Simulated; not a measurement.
# O8H4P2Cs2, PBE: a self-consistent calculation at fixed positions

Program: an electronic-structure code (development build), plane waves with its own PAW datasets. The cell is a crystal's, with a point defect. It was generated, and needn't be a real material.

## Input

Lengths are in Å, energies in eV and positions fractional. Keys for the starting density, mixing and convergence are left out.

```yaml
crystal:
  lattice:
    - [8.11391, 0.00094, -0.00712]
    - [0.000759, 6.535802, -0.002889]
    - [-1.52829, -0.00228, 4.768145]
  atoms:
    - { symbol: O, position: [0.319978, 0.746455, 0.83896] }
    - { symbol: O, position: [0.671909, 0.242392, 0.155856] }
    - { symbol: H, position: [0.347801, 0.754841, 0.192616] }
    - { symbol: O, position: [0.650024, 0.243189, 0.800043] }
    - { symbol: P, position: [0.241716, 0.755503, 0.524848] }
    - { symbol: P, position: [0.767548, 0.251889, 0.466284] }
    - { symbol: O, position: [0.386233, 0.75094, 0.394424] }
    - { symbol: H, position: [0.612089, 0.253458, 0.614121] }
    - { symbol: H, position: [0.001223, 0.504153, 0.500095] }
    - { symbol: H, position: [0.002147, 0.996956, 0.506106] }
    - { symbol: O, position: [0.126362, 0.555985, 0.416935] }
    - { symbol: O, position: [0.875595, 0.058769, 0.578379] }
    - { symbol: O, position: [0.868739, 0.441841, 0.57844] }
    - { symbol: O, position: [0.129947, 0.947207, 0.423064] }
    - { symbol: Cs, position: [0.262247, 0.257019, 0.032131] }
    - { symbol: Cs, position: [0.738686, 0.742006, 0.973649] }
kpoints:
  mp_grid: { grid: [3, 3, 4], shift: [0.0, 0.0, 0.0] }
magnetization:
  spin_polarized: false
scf:
  occupations: { method: fermi_dirac }
  lower_state_search: "off"
hamiltonian:
  pseudopotentials: { kind: paw }
  xc: pbe
total_charge: 2
basis:
  ecutwfc: 420
```

## Result

- Free energy: -17462.2486 eV per cell, -1091.3905 eV per atom (its zero depends on the PAW datasets)
- Energy extrapolated to zero smearing: -17462.0749 eV per cell
- Valence electrons: 78
- k-points at the start of the run: 19
- Spin: not polarised

Electrons near each atom are the smooth valence density's integral over a sphere (radii in Å: O 0.95, H 0.66, P 1.39, Cs 1.40). The spheres may overlap, only waves up to 11 Å⁻¹ are summed, and the values aren't ionic charges.

| Atom | Electrons |
|---|---|
| O 1 | 5.78 |
| O 2 | 5.73 |
| H 3 | 1.05 |
| O 4 | 5.70 |
| P 5 | 9.71 |
| P 6 | 8.67 |
| O 7 | 6.07 |
| H 8 | 1.34 |
| H 9 | 0.65 |
| H 10 | 0.68 |
| O 11 | 5.76 |
| O 12 | 5.82 |
| O 13 | 5.86 |
| O 14 | 5.82 |
| Cs 15 | 6.64 |
| Cs 16 | 6.64 |

Long-wave Fourier components of the smooth valence density, as its integral over the cell times exp(-iG·r), in electrons:

| h k l | d, Å | Re | Im |
|---|---|---|---|
| 1 0 0 | 7.724 | 3.22 | 0.53 |
| 0 1 0 | 6.536 | -0.10 | -0.12 |
| 1 -1 0 | 4.990 | -18.7 | 0.96 |
| 1 1 0 | 4.989 | 18.5 | -0.89 |
| 0 0 1 | 4.767 | -12.1 | 1.35 |
| 1 0 -1 | 4.760 | -8.37 | 4.05 |
| 2 0 0 | 3.862 | -20.0 | 0.28 |
| 0 1 -1 | 3.853 | -1.71 | -4.75 |
| 0 1 1 | 3.850 | 0.82 | -4.66 |
| 1 1 -1 | 3.849 | -15.1 | 2.30 |
| 1 -1 -1 | 3.846 | 14.5 | -1.58 |
| 1 0 1 | 3.595 | -20.6 | 2.99 |
| 2 0 -1 | 3.585 | -1.23 | -3.29 |
| 2 -1 0 | 3.325 | 9.81 | -1.89 |

This state isn't known to be the ground state.
